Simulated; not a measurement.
# RuNb, a composed functional: a self-consistent calculation at fixed positions

Program: an electronic-structure code (development build), plane waves with its own PAW datasets. The cell matches entry 1523016 of the Crystallography Open Database, at 1.016 times its volume per atom.

## Input

Lengths are in Å, energies in eV and positions fractional. Keys for the starting density, mixing and convergence are left out.

```yaml
crystal:
  lattice:
    - [3.0691094, 0.0, 0.0]
    - [0.0, 3.0691094, 0.0]
    - [0.0, 0.0, 3.42598258]
  atoms:
    - { symbol: Ru, position: [0.5, 0.5, 0.5] }
    - { symbol: Nb, position: [0.0, 0.0, 0.0] }
kpoints:
  mp_grid: { grid: [6, 6, 5], shift: [0.0, 0.0, 0.5] }
magnetization:
  spin_polarized: false
scf:
  occupations: { method: cold, width: 0.0247 }
  lower_state_search: "off"
hamiltonian:
  pseudopotentials: { kind: paw }
  xc:
    exchange: { pbe: { weight: 1.0, kappa: 0.706, mu: 0.2387 } }
    correlation: pbe
basis:
  ecutwfc: 420
```

## Result

- Free energy: -10452.7601 eV per cell, -5226.3801 eV per atom (its zero depends on the PAW datasets)
- Energy extrapolated to zero smearing: -10452.7600 eV per cell
- Valence electrons: 29
- k-points at the start of the run: 30
- Spin: not polarised

Electrons near each atom are the smooth valence density's integral over a sphere (radii in Å: Ru 1.40, Nb 1.40). The spheres may overlap, only waves up to 11 Å⁻¹ are summed, and the values aren't ionic charges.

| Atom | Electrons |
|---|---|
| Ru 1 | 15.30 |
| Nb 2 | 11.43 |

Long-wave Fourier components of the smooth valence density, as its integral over the cell times exp(-iG·r), in electrons:

| h k l | d, Å | Re | Im |
|---|---|---|---|
| 0 0 1 | 3.426 | -3.04 | 0.00 |
| 0 1 0 | 3.069 | -2.93 | 0.00 |
| 1 0 0 | 3.069 | -2.93 | 0.00 |
| 0 1 1 | 2.286 | 11.7 | 0.00 |
| 0 1 -1 | 2.286 | 11.7 | 0.00 |
| 1 0 1 | 2.286 | 11.7 | 0.00 |
| 1 0 -1 | 2.286 | 11.7 | 0.00 |
| 1 1 0 | 2.170 | 10.8 | 0.00 |
| 1 -1 0 | 2.170 | 10.8 | 0.00 |
| 1 1 1 | 1.833 | -1.79 | 0.00 |
| 1 1 -1 | 1.833 | -1.79 | 0.00 |
| 1 -1 1 | 1.833 | -1.79 | 0.00 |
| 1 -1 -1 | 1.833 | -1.79 | 0.00 |
| 0 0 2 | 1.713 | 6.82 | 0.00 |

This state isn't known to be the ground state.
